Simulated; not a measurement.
# InSe, PBE: a self-consistent calculation at fixed positions

Program: an electronic-structure code (development build), plane waves with its own PAW datasets. The cell is a known structure type with other elements put in, then strained and with its atoms displaced. It was generated, and needn't be a real material.

## Input

Lengths are in Å, energies in eV and positions fractional. Keys for the starting density, mixing and convergence are left out.

```yaml
crystal:
  lattice:
    - [3.427566, 0.048317, 0.049827]
    - [0.048317, 3.474702, 0.029775]
    - [0.049827, 0.029775, 3.523844]
  atoms:
    - { symbol: In, position: [0.055893, 0.024145, 0.053304] }
    - { symbol: Se, position: [0.406844, 0.463283, 0.472243] }
kpoints:
  mp_grid: { grid: [5, 5, 5], shift: [0.5, 0.5, 0.0] }
magnetization:
  spin_polarized: false
scf:
  occupations: { method: fermi_dirac }
  lower_state_search: "off"
hamiltonian:
  pseudopotentials: { kind: paw }
  xc: pbe
basis:
  ecutwfc: 420
```

## Result

- Free energy: -11066.8648 eV per cell, -5533.4324 eV per atom (its zero depends on the PAW datasets)
- Energy extrapolated to zero smearing: -11066.8595 eV per cell
- Valence electrons: 29
- k-points at the start of the run: 63
- Spin: not polarised

Electrons near each atom are the smooth valence density's integral over a sphere (radii in Å: In 1.40, Se 1.40). The spheres may overlap, only waves up to 11 Å⁻¹ are summed, and the values aren't ionic charges.

| Atom | Electrons |
|---|---|
| In 1 | 11.51 |
| Se 2 | 15.13 |

Long-wave Fourier components of the smooth valence density, as its integral over the cell times exp(-iG·r), in electrons:

| h k l | d, Å | Re | Im |
|---|---|---|---|
| 0 0 1 | 3.522 | -3.73 | -4.88 |
| 0 1 0 | 3.473 | -3.23 | -4.00 |
| 1 0 0 | 3.425 | -1.96 | -9.39 |
| 0 1 1 | 2.494 | 14.3 | 0.83 |
| 1 0 1 | 2.491 | 11.7 | 2.59 |
| 1 1 0 | 2.473 | 11.9 | 3.90 |
| 0 1 -1 | 2.453 | 15.4 | 1.65 |
| 1 0 -1 | 2.422 | 14.6 | 3.61 |
| 1 -1 0 | 2.406 | 14.6 | 2.01 |
| 1 1 1 | 2.055 | -1.04 | -10.3 |
| 1 -1 1 | 1.995 | -2.59 | -6.31 |
| 1 1 -1 | 1.994 | -1.51 | -5.41 |
| 1 -1 -1 | 1.979 | -2.89 | -0.74 |
| 0 0 2 | 1.761 | 9.34 | -0.10 |

This state isn't known to be the ground state.
